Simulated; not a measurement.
# CdN2Br2, a composed functional: a self-consistent calculation at fixed positions

Program: an electronic-structure code (development build), plane waves with its own PAW datasets. The cell is strained, with displaced atoms. It was generated, and needn't be a real material.

## Input

Lengths are in Å, energies in eV and positions fractional. Keys for the starting density, mixing and convergence are left out.

```yaml
crystal:
  lattice:
    - [4.418014, 4.457983, 0.040652]
    - [4.37531, -4.41528, -0.009353]
    - [-0.015118, -0.024155, -4.208435]
  atoms:
    - { symbol: Cd, position: [0.045985, 0.995555, 0.027018] }
    - { symbol: "N", position: [0.251875, 0.761097, 0.057813] }
    - { symbol: "N", position: [0.771023, 0.259704, 0.969806] }
    - { symbol: Br, position: [0.224636, 0.234464, 0.567862] }
    - { symbol: Br, position: [0.783458, 0.717052, 0.433498] }
kpoints:
  mp_grid: { grid: [3, 3, 4], shift: [0.5, 0.0, 0.5] }
magnetization:
  spin_polarized: false
scf:
  occupations: { method: fermi_dirac }
  lower_state_search: "off"
hamiltonian:
  pseudopotentials: { kind: paw }
  xc:
    exchange: { pbe: { weight: 1.0, kappa: 0.729, mu: 0.2053 } }
    correlation: pbesol
basis:
  ecutwfc: 420
```

## Result

- Free energy: -14568.9145 eV per cell, -2913.7829 eV per atom (its zero depends on the PAW datasets)
- Energy extrapolated to zero smearing: -14568.6557 eV per cell
- Valence electrons: 44
- k-points at the start of the run: 18
- Spin: not polarised

Electrons near each atom are the smooth valence density's integral over a sphere (radii in Å: Cd 1.40, N 1.02, Br 1.40). The spheres may overlap, only waves up to 11 Å⁻¹ are summed, and the values aren't ionic charges.

| Atom | Electrons |
|---|---|
| Cd 1 | 18.81 |
| N 2 | 4.27 |
| N 3 | 4.08 |
| Br 4 | 5.88 |
| Br 5 | 5.79 |

Long-wave Fourier components of the smooth valence density, as its integral over the cell times exp(-iG·r), in electrons:

| h k l | d, Å | Re | Im |
|---|---|---|---|
| 1 0 0 | 6.276 | 19.7 | -5.18 |
| 0 1 0 | 6.216 | 17.2 | 0.45 |
| 1 -1 0 | 4.436 | 16.0 | -6.56 |
| 1 1 0 | 4.396 | 14.7 | -6.45 |
| 0 0 1 | 4.208 | 15.3 | -3.32 |
| 1 0 -1 | 3.516 | 12.8 | -1.64 |
| 0 1 1 | 3.489 | 19.6 | -1.83 |
| 0 1 -1 | 3.480 | 9.75 | 2.50 |
| 1 0 1 | 3.474 | 13.2 | -6.28 |
| 2 0 0 | 3.138 | -0.53 | -6.33 |
| 0 2 0 | 3.108 | 1.59 | -0.19 |
| 1 -1 -1 | 3.071 | 2.83 | -1.71 |
| 1 1 -1 | 3.051 | 24.5 | -0.87 |
| 1 -1 1 | 3.036 | 0.27 | -4.70 |

This state isn't known to be the ground state.
